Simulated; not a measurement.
# FeLu, PBE: a self-consistent calculation at fixed positions

Program: an electronic-structure code (development build), plane waves with its own PAW datasets. The system is an isolated atom, molecule or cluster in a periodic box.

## Input

Lengths are in Å, energies in eV and positions fractional. Keys for the starting density, mixing and convergence are left out.

```yaml
crystal:
  lattice:
    - [13.500687, 0.0, 0.0]
    - [0.0, 13.500687, 0.0]
    - [0.0, 0.0, 13.500687]
  atoms:
    - { symbol: Fe, position: [0.5, 0.5, 0.340727966], spin: 4.0 }
    - { symbol: Lu, position: [0.5, 0.5, 0.659272034], spin: 1.0 }
kpoints:
  mp_grid: { grid: [1, 1, 1], shift: [0.0, 0.0, 0.0] }
magnetization:
  spin_polarized: true
scf:
  occupations: { method: gaussian, width: 0.0766 }
hamiltonian:
  pseudopotentials: { kind: paw }
  xc: pbe
basis:
  ecutwfc: 420
```

## Result

- Free energy: -19204.5900 eV per cell, -9602.2950 eV per atom (its zero depends on the PAW datasets)
- Energy extrapolated to zero smearing: -19204.5688 eV per cell
- Valence electrons: 41
- k-points at the start of the run: 1
- Spin: collinear
- Total spin moment of the cell: about 3.0 μB

Electrons near each atom are the smooth valence density's integral over a sphere (radii in Å: Fe 1.40, Lu 1.40). The spheres may overlap, only waves up to 11 Å⁻¹ are summed, and the values aren't ionic charges. The spin moments are the program's own, from other spheres that don't overlap.

| Atom | Electrons | Spin moment, μB |
|---|---|---|
| Fe 1 | 14.77 | 3.62 |
| Lu 2 | 22.59 | -0.49 |

Long-wave Fourier components of the smooth valence density, as its integral over the cell times exp(-iG·r), in electrons:

| h k l | d, Å | Re | Im |
|---|---|---|---|
| 0 0 1 | 13.501 | -21.6 | 6.97 |
| 0 1 0 | 13.501 | -40.0 | 0.00 |
| 1 0 0 | 13.501 | -40.0 | 0.00 |
| 0 1 1 | 9.546 | 21.1 | -6.79 |
| 0 1 -1 | 9.546 | 21.1 | 6.79 |
| 1 0 1 | 9.546 | 21.1 | -6.79 |
| 1 0 -1 | 9.546 | 21.1 | 6.79 |
| 1 1 0 | 9.546 | 39.0 | 0.00 |
| 1 -1 0 | 9.546 | 39.0 | 0.00 |
| 1 1 1 | 7.795 | -20.6 | 6.63 |
| 1 1 -1 | 7.795 | -20.6 | -6.63 |
| 1 -1 1 | 7.795 | -20.6 | 6.63 |
| 1 -1 -1 | 7.795 | -20.6 | -6.63 |
| 0 0 2 | 6.750 | -15.5 | -6.89 |

This state isn't known to be the ground state.
